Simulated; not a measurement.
# KNdN2, HSE06: a self-consistent calculation at fixed positions

Program: an electronic-structure code (development build), plane waves with its own PAW datasets. The cell is a known structure type with other elements put in, at an estimated volume. It was generated, and needn't be a real material.

## Input

Lengths are in Å, energies in eV and positions fractional. Keys for the starting density, mixing and convergence are left out.

```yaml
crystal:
  lattice:
    - [3.640047, 0.0, 0.0]
    - [-1.820024, 3.152379, 0.0]
    - [-1.820024, 1.050793, 6.135614]
  atoms:
    - { symbol: K, position: [0.0, 0.0, 0.0] }
    - { symbol: Nd, position: [0.5, 0.5, 0.5] }
    - { symbol: "N", position: [0.24, 0.76, 0.72] }
    - { symbol: "N", position: [0.76, 0.24, 0.28] }
kpoints:
  mp_grid: { grid: [4, 4, 2], shift: [0, 0, 0] }
magnetization:
  spin_polarized: false
scf:
  occupations: { method: cold, width: 0.1197 }
hamiltonian:
  pseudopotentials: { kind: paw }
  xc: hse06
basis:
  ecutwfc: 420
```

## Result

The hybrid ran on the mesh above. Its free energy and density were then corrected to a 6×6×3 mesh, by adding the change that a PBE run showed between the two meshes.

- Free energy: -9636.7388 eV per cell, -2409.1847 eV per atom (its zero depends on the PAW datasets)
- Valence electrons: 33
- k-points at the start of the run: 14
- Spin: not polarised

Electrons near each atom are the smooth valence density's integral over a sphere (radii in Å: K 1.40, Nd 1.40, N 1.02). The spheres may overlap, only waves up to 11 Å⁻¹ are summed, and the values aren't ionic charges.

| Atom | Electrons |
|---|---|
| K 1 | 7.97 |
| Nd 2 | 11.44 |
| N 3 | 4.62 |
| N 4 | 4.62 |

Long-wave Fourier components of the smooth valence density, as its integral over the cell times exp(-iG·r), in electrons:

| h k l | d, Å | Re | Im |
|---|---|---|---|
| 0 0 1 | 6.136 | -5.40 | 0.00 |
| 0 1 0 | 3.107 | -0.95 | 0.00 |
| 1 0 0 | 3.107 | -0.95 | 0.00 |
| 1 -1 -1 | 3.107 | -0.95 | 0.00 |
| 0 0 2 | 3.068 | 5.29 | 0.00 |
| 0 1 1 | 2.982 | 4.57 | 0.00 |
| 1 0 -1 | 2.982 | 4.57 | 0.00 |
| 1 -1 0 | 2.982 | 4.54 | 0.00 |
| 0 1 -1 | 2.601 | 15.4 | 0.00 |
| 1 0 1 | 2.601 | 15.4 | 0.00 |
| 1 -1 -2 | 2.601 | 15.4 | 0.00 |
| 0 1 2 | 2.394 | 1.08 | 0.00 |
| 1 0 -2 | 2.394 | 1.08 | 0.00 |
| 1 -1 1 | 2.394 | 1.09 | 0.00 |

A later search on this cell and these settings reached a lower state, so the state above isn't the ground state.
